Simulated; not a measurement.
# Br4Se4, a composed functional: a self-consistent calculation at fixed positions

Program: an electronic-structure code (development build), plane waves with its own PAW datasets. The cell is strained, with displaced atoms. It was generated, and needn't be a real material.

## Input

Lengths are in Å, energies in eV and positions fractional. Keys for the starting density, mixing and convergence are left out.

```yaml
crystal:
  lattice:
    - [-14.019151, 0.017489, 0.017208]
    - [0.000945, -3.348587, 2.651548]
    - [-0.007438, 3.348079, 2.650902]
  atoms:
    - { symbol: Br, position: [0.828229, 0.942782, 0.054696] }
    - { symbol: Br, position: [0.168451, 0.06183, 0.977518] }
    - { symbol: Br, position: [0.672262, 0.434583, 0.536786] }
    - { symbol: Br, position: [0.325416, 0.556801, 0.461808] }
    - { symbol: Se, position: [0.956801, 0.18029, 0.446006] }
    - { symbol: Se, position: [0.054989, 0.457965, 0.18999] }
    - { symbol: Se, position: [0.557313, 0.682356, 0.93975] }
    - { symbol: Se, position: [0.450746, 0.956101, 0.722217] }
kpoints:
  mp_grid: { grid: [2, 4, 4], shift: [0.5, 0.5, 0.5] }
magnetization:
  spin_polarized: false
scf:
  occupations: { method: fermi_dirac }
  lower_state_search: "off"
hamiltonian:
  pseudopotentials: { kind: paw }
  xc: { exchange: pbe, correlation: lda }
basis:
  ecutwfc: 420
```

## Result

- Free energy: -33321.5556 eV per cell, -4165.1945 eV per atom (its zero depends on the PAW datasets)
- Energy extrapolated to zero smearing: -33321.5550 eV per cell
- Valence electrons: 92
- k-points at the start of the run: 16
- Spin: not polarised

Electrons near each atom are the smooth valence density's integral over a sphere (radii in Å: Br 1.40, Se 1.40). The spheres may overlap, only waves up to 11 Å⁻¹ are summed, and the values aren't ionic charges.

| Atom | Electrons |
|---|---|
| Br 1 | 5.99 |
| Br 2 | 6.07 |
| Br 3 | 6.03 |
| Br 4 | 5.99 |
| Se 5 | 14.93 |
| Se 6 | 15.02 |
| Se 7 | 14.99 |
| Se 8 | 14.93 |

Long-wave Fourier components of the smooth valence density, as its integral over the cell times exp(-iG·r), in electrons:

| h k l | d, Å | Re | Im |
|---|---|---|---|
| 1 0 0 | 14.019 | 0.49 | -0.33 |
| 2 0 0 | 7.010 | 33.5 | -3.09 |
| 3 0 0 | 4.673 | 1.61 | -0.78 |
| 0 1 0 | 4.157 | 0.15 | -0.12 |
| 0 0 1 | 4.157 | 2.18 | 0.25 |
| 1 0 1 | 3.989 | -8.91 | -31.4 |
| 1 1 0 | 3.986 | -6.53 | -27.6 |
| 1 -1 0 | 3.986 | -4.66 | 28.0 |
| 1 0 -1 | 3.981 | -7.52 | 31.2 |
| 2 0 1 | 3.581 | -5.31 | -15.7 |
| 2 1 0 | 3.576 | 5.66 | 18.8 |
| 2 -1 0 | 3.575 | -2.97 | 20.3 |
| 2 0 -1 | 3.570 | 6.71 | -18.4 |
| 4 0 0 | 3.505 | 7.51 | -1.96 |

This state isn't known to be the ground state.
